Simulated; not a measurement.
# As4Yb4, PBE: a self-consistent calculation at fixed positions

Program: an electronic-structure code (development build), plane waves with its own PAW datasets. The cell is a known structure type with other elements put in, then strained and with its atoms displaced. It was generated, and needn't be a real material.

## Input

Lengths are in Å, energies in eV and positions fractional. Keys for the starting density, mixing and convergence are left out.

```yaml
crystal:
  lattice:
    - [4.426256, -0.085116, 0.007266]
    - [2.341633, -6.714018, 0.152972]
    - [-0.01075, 0.146345, -6.775964]
  atoms:
    - { symbol: As, position: [0.46443, 0.179499, 0.413686] }
    - { symbol: As, position: [0.600518, 0.809851, 0.916091] }
    - { symbol: As, position: [0.6103, 0.801611, 0.575131] }
    - { symbol: As, position: [0.472116, 0.122597, 0.10079] }
    - { symbol: Yb, position: [0.027431, 0.991884, 0.287054] }
    - { symbol: Yb, position: [0.921083, 0.090747, 0.74589] }
    - { symbol: Yb, position: [0.171475, 0.566409, 0.783652] }
    - { symbol: Yb, position: [0.759242, 0.416841, 0.236726] }
kpoints:
  mp_grid: { grid: [4, 3, 3], shift: [0.5, 0.5, 0.0] }
magnetization:
  spin_polarized: false
scf:
  occupations: { method: fermi_dirac }
  lower_state_search: "off"
hamiltonian:
  pseudopotentials: { kind: paw }
  xc: pbe
basis:
  ecutwfc: 420
```

## Result

- Free energy: -74606.6558 eV per cell, -9325.8320 eV per atom (its zero depends on the PAW datasets)
- Energy extrapolated to zero smearing: -74606.5219 eV per cell
- Valence electrons: 156
- k-points at the start of the run: 18
- Spin: not polarised

Electrons near each atom are the smooth valence density's integral over a sphere (radii in Å: As 1.40, Yb 1.40). The spheres may overlap, only waves up to 11 Å⁻¹ are summed, and the values aren't ionic charges.

| Atom | Electrons |
|---|---|
| As 1 | 14.61 |
| As 2 | 14.36 |
| As 3 | 14.20 |
| As 4 | 14.63 |
| Yb 5 | 22.38 |
| Yb 6 | 22.07 |
| Yb 7 | 22.07 |
| Yb 8 | 22.08 |

Long-wave Fourier components of the smooth valence density, as its integral over the cell times exp(-iG·r), in electrons:

| h k l | d, Å | Re | Im |
|---|---|---|---|
| 0 0 1 | 6.771 | -0.31 | -1.91 |
| 0 1 0 | 6.663 | 26.4 | -8.92 |
| 0 1 -1 | 4.857 | 21.4 | 10.4 |
| 0 1 1 | 4.648 | -35.7 | -4.17 |
| 1 1 0 | 4.247 | 7.88 | 1.69 |
| 1 0 0 | 4.151 | 3.78 | 18.2 |
| 1 1 -1 | 3.624 | 15.1 | 9.52 |
| 1 1 1 | 3.573 | -25.9 | -8.37 |
| 1 0 1 | 3.558 | 10.6 | 8.11 |
| 1 0 -1 | 3.521 | -15.0 | -10.9 |
| 0 0 2 | 3.385 | -46.3 | 11.2 |
| 0 2 0 | 3.332 | 22.0 | -17.3 |
| 1 2 0 | 3.196 | 17.7 | -19.0 |
| 1 -1 0 | 3.076 | 0.12 | 8.23 |

This state isn't known to be the ground state.
